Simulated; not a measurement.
# Cd, a composed functional: a self-consistent calculation at fixed positions

Program: an electronic-structure code (development build), plane waves with its own PAW datasets. The cell is a known structure type with other elements put in, at an estimated volume. It was generated, and needn't be a real material.

## Input

Lengths are in Å, energies in eV and positions fractional. Keys for the starting density, mixing and convergence are left out.

```yaml
crystal:
  lattice:
    - [-1.839756, 1.839756, 1.839756]
    - [1.839756, -1.839756, 1.839756]
    - [1.839756, 1.839756, -1.839756]
  atoms:
    - { symbol: Cd, position: [0.0, 0.0, 0.0] }
kpoints:
  mp_grid: { grid: [7, 7, 7], shift: [0.0, 0.0, 0.0] }
magnetization:
  spin_polarized: false
scf:
  occupations: { method: fermi_dirac }
  lower_state_search: "off"
hamiltonian:
  pseudopotentials: { kind: paw }
  xc: { exchange: { b88: 0.58, rpw86: 0.42 }, correlation: pbesol }
basis:
  ecutwfc: 420
```

## Result

- Free energy: -8294.2893 eV per cell, -8294.2893 eV per atom (its zero depends on the PAW datasets)
- Energy extrapolated to zero smearing: -8294.2833 eV per cell
- Valence electrons: 20
- k-points at the start of the run: 20
- Spin: not polarised

Electrons near each atom are the smooth valence density's integral over a sphere (radii in Å: Cd 1.40). The spheres may overlap, only waves up to 11 Å⁻¹ are summed, and the values aren't ionic charges.

| Atom | Electrons |
|---|---|
| Cd 1 | 18.67 |

Long-wave Fourier components of the smooth valence density, as its integral over the cell times exp(-iG·r), in electrons:

| h k l | d, Å | Re | Im |
|---|---|---|---|
| 0 0 1 | 2.602 | 12.1 | 0.00 |
| 0 1 0 | 2.602 | 12.1 | 0.00 |
| 0 1 -1 | 2.602 | 12.1 | 0.00 |
| 1 0 0 | 2.602 | 12.1 | 0.00 |
| 1 0 -1 | 2.602 | 12.1 | 0.00 |
| 1 -1 0 | 2.602 | 12.1 | 0.00 |
| 1 1 -1 | 1.840 | 8.28 | 0.00 |
| 1 -1 1 | 1.840 | 8.28 | 0.00 |
| 1 -1 -1 | 1.840 | 8.28 | 0.00 |
| 2 -1 0 | 1.502 | 5.88 | 0.00 |
| 2 -1 -1 | 1.502 | 5.88 | 0.00 |
| 0 1 1 | 1.502 | 5.88 | 0.00 |
| 0 1 -2 | 1.502 | 5.88 | 0.00 |
| 0 2 -1 | 1.502 | 5.88 | 0.00 |

This state isn't known to be the ground state.
